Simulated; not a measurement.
# Y4Tl4S8, LDA: a self-consistent calculation at fixed positions

Program: an electronic-structure code (development build), plane waves with its own PAW datasets. The cell is a slab in vacuum. It was generated, and needn't be a real material.

## Input

Lengths are in Å, energies in eV and positions fractional. Keys for the starting density, mixing and convergence are left out.

```yaml
crystal:
  lattice:
    - [3.754269, 0.0, 0.0]
    - [-2.137377, -7.388573, 0.0]
    - [0.0, 0.0, 27.17368254]
  atoms:
    - { symbol: "Y", position: [0.271653, 0.525175, 0.30561192] }
    - { symbol: "Y", position: [0.83741, 0.606897, 0.42653657] }
    - { symbol: "Y", position: [0.374753, 0.654289, 0.54624554] }
    - { symbol: "Y", position: [0.892117, 0.717064, 0.67753301] }
    - { symbol: Tl, position: [0.623736, 0.079318, 0.36722027] }
    - { symbol: Tl, position: [0.126023, 0.133799, 0.48674215] }
    - { symbol: Tl, position: [0.638478, 0.188663, 0.60964056] }
    - { symbol: Tl, position: [0.216203, 0.25354, 0.72904015] }
    - { symbol: S, position: [0.926936, 0.725385, 0.3425374] }
    - { symbol: S, position: [0.432665, 0.815267, 0.46495391] }
    - { symbol: S, position: [0.968654, 0.876624, 0.58551168] }
    - { symbol: S, position: [0.472935, 0.940331, 0.70675867] }
    - { symbol: S, position: [0.707803, 0.329808, 0.27095985] }
    - { symbol: S, position: [0.220678, 0.364808, 0.38816134] }
    - { symbol: S, position: [0.741633, 0.435896, 0.51886891] }
    - { symbol: S, position: [0.286557, 0.48634, 0.64240553] }
kpoints:
  mp_grid: { grid: [5, 3, 1], shift: [0.5, 0.0, 0.0] }
magnetization:
  spin_polarized: false
scf:
  occupations: { method: fermi_dirac }
hamiltonian:
  pseudopotentials: { kind: paw }
  xc: lda
basis:
  ecutwfc: 420
efield:
  axis: 3
  dipole_correction: true
```

## Result

- Free energy: -66544.6849 eV per cell, -4159.0428 eV per atom (its zero depends on the PAW datasets)
- Energy extrapolated to zero smearing: -66544.6434 eV per cell
- Valence electrons: 144
- k-points at the start of the run: 8
- Spin: not polarised

Electrons near each atom are the smooth valence density's integral over a sphere (radii in Å: Y 1.40, Tl 1.40, S 1.32). The spheres may overlap, only waves up to 11 Å⁻¹ are summed, and the values aren't ionic charges.

| Atom | Electrons |
|---|---|
| Y 1 | 9.16 |
| Y 2 | 9.04 |
| Y 3 | 9.07 |
| Y 4 | 8.94 |
| Tl 5 | 11.21 |
| Tl 6 | 11.20 |
| Tl 7 | 11.22 |
| Tl 8 | 11.18 |
| S 9 | 5.49 |
| S 10 | 5.46 |
| S 11 | 5.34 |
| S 12 | 5.33 |
| S 13 | 5.30 |
| S 14 | 5.40 |
| S 15 | 5.43 |
| S 16 | 5.35 |

Long-wave Fourier components of the smooth valence density, as its integral over the cell times exp(-iG·r), in electrons:

| h k l | d, Å | Re | Im |
|---|---|---|---|
| 0 0 1 | 27.174 | -92.5 | 6.23 |
| 0 0 2 | 13.587 | 2.53 | -0.09 |
| 0 0 3 | 9.058 | 28.5 | -7.64 |
| 0 1 0 | 7.389 | -8.18 | -7.40 |
| 0 1 1 | 7.130 | 4.73 | 9.50 |
| 0 1 -1 | 7.130 | 1.17 | -10.8 |
| 0 0 4 | 6.793 | -1.96 | 2.47 |
| 0 1 2 | 6.491 | 5.67 | 4.95 |
| 0 1 -2 | 6.491 | 4.00 | 12.3 |
| 0 1 3 | 5.725 | -5.91 | -9.20 |
| 0 1 -3 | 5.725 | -1.72 | 7.63 |
| 0 0 5 | 5.435 | -15.4 | 7.57 |
| 0 1 4 | 5.001 | -6.02 | 0.42 |
| 0 1 -4 | 5.001 | -1.49 | -12.4 |

This state isn't known to be the ground state.
